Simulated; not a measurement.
# GdO2In, a composed functional: a self-consistent calculation at fixed positions

Program: an electronic-structure code (development build), plane waves with its own PAW datasets. The cell is a known structure type with other elements put in, then strained and with its atoms displaced. It was generated, and needn't be a real material.

## Input

Lengths are in Å, energies in eV and positions fractional. Keys for the starting density, mixing and convergence are left out.

```yaml
crystal:
  lattice:
    - [3.379919, 0.02949, -0.087027]
    - [-1.66442, 2.777911, -0.033055]
    - [-1.841536, 0.7535, 5.838493]
  atoms:
    - { symbol: Gd, position: [0.507044, 0.507319, 0.493723], spin: 7.0 }
    - { symbol: O, position: [0.230543, 0.801125, 0.672362], spin: 0.0 }
    - { symbol: O, position: [0.761307, 0.233036, 0.336981], spin: 0.0 }
    - { symbol: In, position: [0.977006, 0.98962, 0.030436], spin: 0.0 }
kpoints:
  mp_grid: { grid: [4, 4, 2], shift: [0, 0, 0] }
magnetization:
  spin_polarized: true
scf:
  occupations: { method: gaussian, width: 0.0311 }
hamiltonian:
  pseudopotentials: { kind: paw }
  xc:
    exchange: pbe
    correlation: pbe
    exx: { coeff: 0.344, omega: 0.333 }
basis:
  ecutwfc: 420
```

## Result

The hybrid ran on the mesh above. Its free energy and density were then corrected to a 6×6×3 mesh, by adding the change that a PBE run showed between the two meshes.

- Free energy: -16075.1973 eV per cell, -4018.7993 eV per atom (its zero depends on the PAW datasets)
- Valence electrons: 43
- k-points at the start of the run: 20
- Spin: collinear
- Total spin moment of the cell: about 7.0 μB

Electrons near each atom are the smooth valence density's integral over a sphere (radii in Å: Gd 1.40, O 0.95, In 1.40). The spheres may overlap, only waves up to 11 Å⁻¹ are summed, and the values aren't ionic charges. The spin moments are the program's own, from other spheres that don't overlap.

| Atom | Electrons | Spin moment, μB |
|---|---|---|
| Gd 1 | 16.45 | 6.73 |
| O 2 | 5.82 | -0.01 |
| O 3 | 5.90 | -0.01 |
| In 4 | 11.37 | 0.00 |

Long-wave Fourier components of the smooth valence density, as its integral over the cell times exp(-iG·r), in electrons:

| h k l | d, Å | Re | Im |
|---|---|---|---|
| 0 0 1 | 5.808 | -10.0 | -2.45 |
| 0 0 2 | 2.904 | 12.5 | -1.67 |
| 1 -1 -1 | 2.838 | -1.27 | 2.60 |
| 1 0 0 | 2.835 | -1.99 | 1.44 |
| 1 0 -1 | 2.822 | 8.60 | 1.06 |
| 0 1 0 | 2.778 | -0.92 | 0.72 |
| 1 -1 0 | 2.711 | 8.32 | -0.50 |
| 0 1 1 | 2.615 | 7.93 | 0.20 |
| 1 -1 -2 | 2.414 | 19.6 | 3.19 |
| 0 1 -1 | 2.409 | 20.0 | 0.36 |
| 1 0 1 | 2.341 | 20.2 | -0.33 |
| 1 0 -2 | 2.319 | 3.01 | 4.41 |
| 1 -1 1 | 2.197 | 2.99 | -0.39 |
| 0 1 2 | 2.122 | 2.58 | -2.65 |

This state isn't known to be the ground state.
